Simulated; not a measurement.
# Nd2Ni2Si2, PBE +U: a self-consistent calculation at fixed positions

Program: an electronic-structure code (development build), plane waves with its own PAW datasets. The cell is a known structure type with other elements put in, at an estimated volume. It was generated, and needn't be a real material.

## Input

Lengths are in Å, energies in eV and positions fractional. Keys for the starting density, mixing and convergence are left out.

```yaml
crystal:
  lattice:
    - [4.12054871, 0.0, 0.0]
    - [-2.06027485, 3.56850325, 0.0]
    - [0.0, 0.0, 7.65580358]
  atoms:
    - { symbol: Nd, position: [0.0, 0.0, 0.0], spin: 3.0 }
    - { symbol: Nd, position: [0.0, 0.0, 0.5], spin: 3.0 }
    - { symbol: Ni, position: [0.3333, 0.6667, 0.25], spin: 2.0 }
    - { symbol: Ni, position: [0.6666, 0.3333, 0.75], spin: 2.0 }
    - { symbol: Si, position: [0.3333, 0.6667, 0.75] }
    - { symbol: Si, position: [0.6666, 0.3333, 0.25] }
kpoints:
  mp_grid: { grid: [5, 5, 3], shift: [0.0, 0.0, 0.5] }
magnetization:
  spin_polarized: true
scf:
  occupations: { method: fermi_dirac }
hamiltonian:
  pseudopotentials: { kind: paw }
  xc: pbe
  hubbard:
    projectors: all-electron-ortho-atomic
    sites:
      - { species: Nd, l: f, u_eff: 6.66 }
      - { species: Ni, l: d, u_eff: 3.88 }
basis:
  ecutwfc: 420
```

## Result

- Free energy: -27611.9047 eV per cell, -4601.9841 eV per atom (its zero depends on the PAW datasets)
- Energy extrapolated to zero smearing: -27611.8035 eV per cell
- Valence electrons: 72
- k-points at the start of the run: 38 (the crystal's symmetry wasn't imposed)
- Spin: collinear
- Total spin moment of the cell: about 6.5 μB

Electrons near each atom are the smooth valence density's integral over a sphere (radii in Å: Nd 1.40, Ni 1.38, Si 1.40). The spheres may overlap, only waves up to 11 Å⁻¹ are summed, and the values aren't ionic charges. The spin moments are the program's own, from other spheres that don't overlap.

| Atom | Electrons | Spin moment, μB |
|---|---|---|
| Nd 1 | 11.51 | 3.03 |
| Nd 2 | 11.51 | 3.03 |
| Ni 3 | 17.88 | 0.04 |
| Ni 4 | 17.88 | 0.04 |
| Si 5 | 3.49 | 0.02 |
| Si 6 | 3.49 | 0.02 |

Long-wave Fourier components of the smooth valence density, as the integral over the cell of the density times exp(-iG·r), in electrons:

| h k l | d, Å | Re | Im |
|---|---|---|---|
| 0 0 2 | 3.828 | -17.1 | 0.00 |
| 0 1 0 | 3.568 | -0.63 | 0.00 |
| 1 -1 0 | 3.568 | -0.63 | -0.01 |
| 1 0 0 | 3.568 | -0.63 | -0.01 |
| 0 1 1 | 3.234 | 22.2 | 0.00 |
| 0 1 -1 | 3.234 | -22.2 | 0.00 |
| 1 -1 1 | 3.234 | 22.2 | 0.01 |
| 1 -1 -1 | 3.234 | -22.2 | -0.01 |
| 1 0 1 | 3.234 | -22.2 | -0.01 |
| 1 0 -1 | 3.234 | 22.2 | 0.01 |
| 0 1 2 | 2.610 | 24.0 | 0.00 |
| 0 1 -2 | 2.610 | 24.0 | 0.00 |
| 1 -1 2 | 2.610 | 24.0 | 0.00 |
| 1 -1 -2 | 2.610 | 24.0 | 0.00 |

This state isn't known to be the ground state. An open f shell has many self-consistent states, and a run often ends in a higher one.
